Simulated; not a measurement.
# OsHgCl6Yb2, r2SCAN: a self-consistent calculation at fixed positions

Program: an electronic-structure code (development build), plane waves with its own PAW datasets. The cell is a known structure type with other elements put in, at an estimated volume. It was generated, and needn't be a real material.

## Input

Lengths are in Å, energies in eV and positions fractional. Keys for the starting density, mixing and convergence are left out.

```yaml
crystal:
  lattice:
    - [0.0, 7.02089658, 0.0]
    - [7.02089658, 0.0, 0.0]
    - [3.51044829, 3.51044829, -5.13625072]
  atoms:
    - { symbol: Os, position: [0.0, 0.0, 0.0], spin: 2.0 }
    - { symbol: Hg, position: [0.5, 0.5, 0.0], spin: 0.0 }
    - { symbol: Cl, position: [0.288, 0.288, 0.424], spin: 0.0 }
    - { symbol: Cl, position: [0.712, 0.712, 0.576], spin: 0.0 }
    - { symbol: Yb, position: [0.75, 0.25, 0.5], spin: 1.0 }
    - { symbol: Yb, position: [0.25, 0.75, 0.5], spin: 1.0 }
    - { symbol: Cl, position: [0.218, 0.218, 0.0], spin: 0.0 }
    - { symbol: Cl, position: [0.218, 0.782, 0.0], spin: 0.0 }
    - { symbol: Cl, position: [0.782, 0.782, 0.0], spin: 0.0 }
    - { symbol: Cl, position: [0.782, 0.218, 0.0], spin: 0.0 }
kpoints:
  mp_grid: { grid: [3, 3, 4], shift: [0.0, 0.0, 0.0] }
magnetization:
  spin_polarized: true
scf:
  occupations: { method: cold, width: 0.0333 }
hamiltonian:
  pseudopotentials: { kind: paw }
  xc: r2scan
total_charge: 1
basis:
  ecutwfc: 500
```

## Result

- Free energy: -59353.0892 eV per cell, -5935.3089 eV per atom (its zero depends on the PAW datasets)
- Energy extrapolated to zero smearing: -59353.0893 eV per cell
- Valence electrons: 125
- k-points at the start of the run: 19 (the crystal's symmetry wasn't imposed)
- Spin: collinear
- Total spin moment of the cell: about 1.0 μB

Electrons near each atom are the smooth valence density's integral over a sphere (radii in Å: Os 1.40, Hg 1.40, Cl 1.28, Yb 1.40). The spheres may overlap, only waves up to 11 Å⁻¹ are summed, and the values aren't ionic charges. The spin moments are the program's own, from other spheres that don't overlap.

| Atom | Electrons | Spin moment, μB |
|---|---|---|
| Os 1 | 15.52 | 0.62 |
| Hg 2 | 18.94 | -0.01 |
| Cl 3 | 6.35 | 0.00 |
| Cl 4 | 6.35 | 0.00 |
| Yb 5 | 21.80 | -0.01 |
| Yb 6 | 21.80 | -0.01 |
| Cl 7 | 6.43 | 0.02 |
| Cl 8 | 6.43 | 0.02 |
| Cl 9 | 6.43 | 0.02 |
| Cl 10 | 6.43 | 0.02 |

Long-wave Fourier components of the smooth valence density, as its integral over the cell times exp(-iG·r), in electrons:

| h k l | d, Å | Re | Im |
|---|---|---|---|
| 0 1 0 | 5.796 | -1.81 | 0.00 |
| 0 1 1 | 5.796 | -1.81 | 0.00 |
| 1 0 0 | 5.796 | -1.79 | 0.00 |
| 1 0 1 | 5.796 | -1.79 | 0.00 |
| 0 0 1 | 5.136 | 1.59 | 0.00 |
| 1 1 1 | 4.965 | 0.85 | 0.00 |
| 1 -1 0 | 4.965 | 0.84 | 0.00 |
| 1 1 0 | 3.570 | 53.6 | 0.00 |
| 1 -1 1 | 3.570 | 53.6 | 0.00 |
| 1 -1 -1 | 3.570 | 53.6 | 0.00 |
| 1 1 2 | 3.570 | 53.6 | 0.00 |
| 0 2 1 | 3.510 | 52.9 | 0.00 |
| 2 0 1 | 3.510 | 53.1 | 0.00 |
| 0 1 2 | 3.078 | 4.20 | 0.00 |

This state isn't known to be the ground state.
